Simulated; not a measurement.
# Ti2Sb2Ni2, PBE: a self-consistent calculation at fixed positions

Program: an electronic-structure code (development build), plane waves with its own PAW datasets. The cell is strained, with displaced atoms. It was generated, and needn't be a real material.

## Input

Lengths are in Å, energies in eV and positions fractional. Keys for the starting density, mixing and convergence are left out.

```yaml
crystal:
  lattice:
    - [-2.895794, 5.889974, 2.944801]
    - [2.934529, 0.019979, 2.943578]
    - [2.933707, 2.953543, 0.020801]
  atoms:
    - { symbol: Ti, position: [0.126128, 0.376984, 0.304315] }
    - { symbol: Ti, position: [0.639876, 0.856385, 0.289222] }
    - { symbol: Sb, position: [0.263823, 0.683147, 0.533592] }
    - { symbol: Sb, position: [0.74288, 0.270052, 0.50904] }
    - { symbol: Ni, position: [0.997089, 0.985324, 0.03257] }
    - { symbol: Ni, position: [0.495134, 0.487305, 0.041442] }
kpoints:
  mp_grid: { grid: [3, 5, 5], shift: [0.0, 0.0, 0.5] }
magnetization:
  spin_polarized: false
scf:
  occupations: { method: fermi_dirac }
  lower_state_search: "off"
hamiltonian:
  pseudopotentials: { kind: paw }
  xc: pbe
basis:
  ecutwfc: 420
```

## Result

- Free energy: -29646.1740 eV per cell, -4941.0290 eV per atom (its zero depends on the PAW datasets)
- Energy extrapolated to zero smearing: -29646.1155 eV per cell
- Valence electrons: 90
- k-points at the start of the run: 38
- Spin: not polarised

Electrons near each atom are the smooth valence density's integral over a sphere (radii in Å: Ti 1.40, Sb 1.40, Ni 1.38). The spheres may overlap, only waves up to 11 Å⁻¹ are summed, and the values aren't ionic charges.

| Atom | Electrons |
|---|---|
| Ti 1 | 11.49 |
| Ti 2 | 11.60 |
| Sb 3 | 13.54 |
| Sb 4 | 13.59 |
| Ni 5 | 17.73 |
| Ni 6 | 17.72 |

Long-wave Fourier components of the smooth valence density, as its integral over the cell times exp(-iG·r), in electrons:

| h k l | d, Å | Re | Im |
|---|---|---|---|
| 1 0 0 | 6.762 | -1.05 | 0.46 |
| 0 1 1 | 3.545 | 5.69 | 2.02 |
| 1 0 1 | 3.544 | 2.96 | 0.25 |
| 0 1 0 | 3.536 | -6.20 | 0.16 |
| 1 1 1 | 3.411 | 13.8 | 12.0 |
| 2 0 0 | 3.381 | 7.75 | -13.6 |
| 1 -1 0 | 3.380 | 12.2 | 17.1 |
| 0 0 1 | 3.379 | 4.01 | -19.3 |
| 2 0 1 | 2.944 | 30.1 | -2.31 |
| 1 1 0 | 2.933 | 29.3 | 5.11 |
| 1 -1 -1 | 2.924 | 29.3 | 1.28 |
| 2 1 1 | 2.711 | -0.87 | 0.18 |
| 2 -1 0 | 2.684 | 5.04 | 0.02 |
| 1 0 -1 | 2.679 | -0.98 | -0.30 |

This state isn't known to be the ground state.
